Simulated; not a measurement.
# WBr, PBE: a self-consistent calculation at fixed positions

Program: an electronic-structure code (development build), plane waves with its own PAW datasets. The cell is a known structure type with other elements put in, then strained and with its atoms displaced. It was generated, and needn't be a real material.

## Input

Lengths are in Å, energies in eV and positions fractional. Keys for the starting density, mixing and convergence are left out.

```yaml
crystal:
  lattice:
    - [1.901039, 3.197502, 0.094803]
    - [-1.83733, 3.16072, 0.030228]
    - [0.062917, 0.070332, 3.494237]
  atoms:
    - { symbol: W, position: [0.020719, 0.028736, 0.976195] }
    - { symbol: Br, position: [0.717367, 0.625033, 0.490676] }
kpoints:
  mp_grid: { grid: [6, 6, 5], shift: [0.5, 0.5, 0.0] }
magnetization:
  spin_polarized: false
scf:
  occupations: { method: fermi_dirac }
  lower_state_search: "off"
hamiltonian:
  pseudopotentials: { kind: paw }
  xc: pbe
basis:
  ecutwfc: 420
```

## Result

- Free energy: -13163.9392 eV per cell, -6581.9696 eV per atom (its zero depends on the PAW datasets)
- Energy extrapolated to zero smearing: -13163.8866 eV per cell
- Valence electrons: 21
- k-points at the start of the run: 90
- Spin: not polarised

Electrons near each atom are the smooth valence density's integral over a sphere (radii in Å: W 1.40, Br 1.40). The spheres may overlap, only waves up to 11 Å⁻¹ are summed, and the values aren't ionic charges.

| Atom | Electrons |
|---|---|
| W 1 | 12.19 |
| Br 2 | 6.29 |

Long-wave Fourier components of the smooth valence density, as its integral over the cell times exp(-iG·r), in electrons:

| h k l | d, Å | Re | Im |
|---|---|---|---|
| 0 0 1 | 3.491 | 4.95 | 1.07 |
| 1 0 0 | 3.247 | 7.21 | 2.04 |
| 0 1 0 | 3.194 | 5.54 | 0.64 |
| 1 1 0 | 3.177 | 5.71 | -4.90 |
| 1 0 1 | 2.439 | 5.98 | -1.51 |
| 1 1 1 | 2.397 | 6.13 | 0.54 |
| 0 1 -1 | 2.368 | 6.03 | -2.91 |
| 0 1 1 | 2.345 | 6.34 | -1.19 |
| 1 0 -1 | 2.320 | 5.15 | -2.86 |
| 1 1 -1 | 2.305 | 5.40 | -1.13 |
| 1 -1 0 | 1.868 | 3.86 | -0.09 |
| 2 1 0 | 1.857 | 3.48 | -1.61 |
| 1 2 0 | 1.828 | 3.30 | -1.48 |
| 0 0 2 | 1.745 | 2.98 | 0.88 |

This state isn't known to be the ground state.
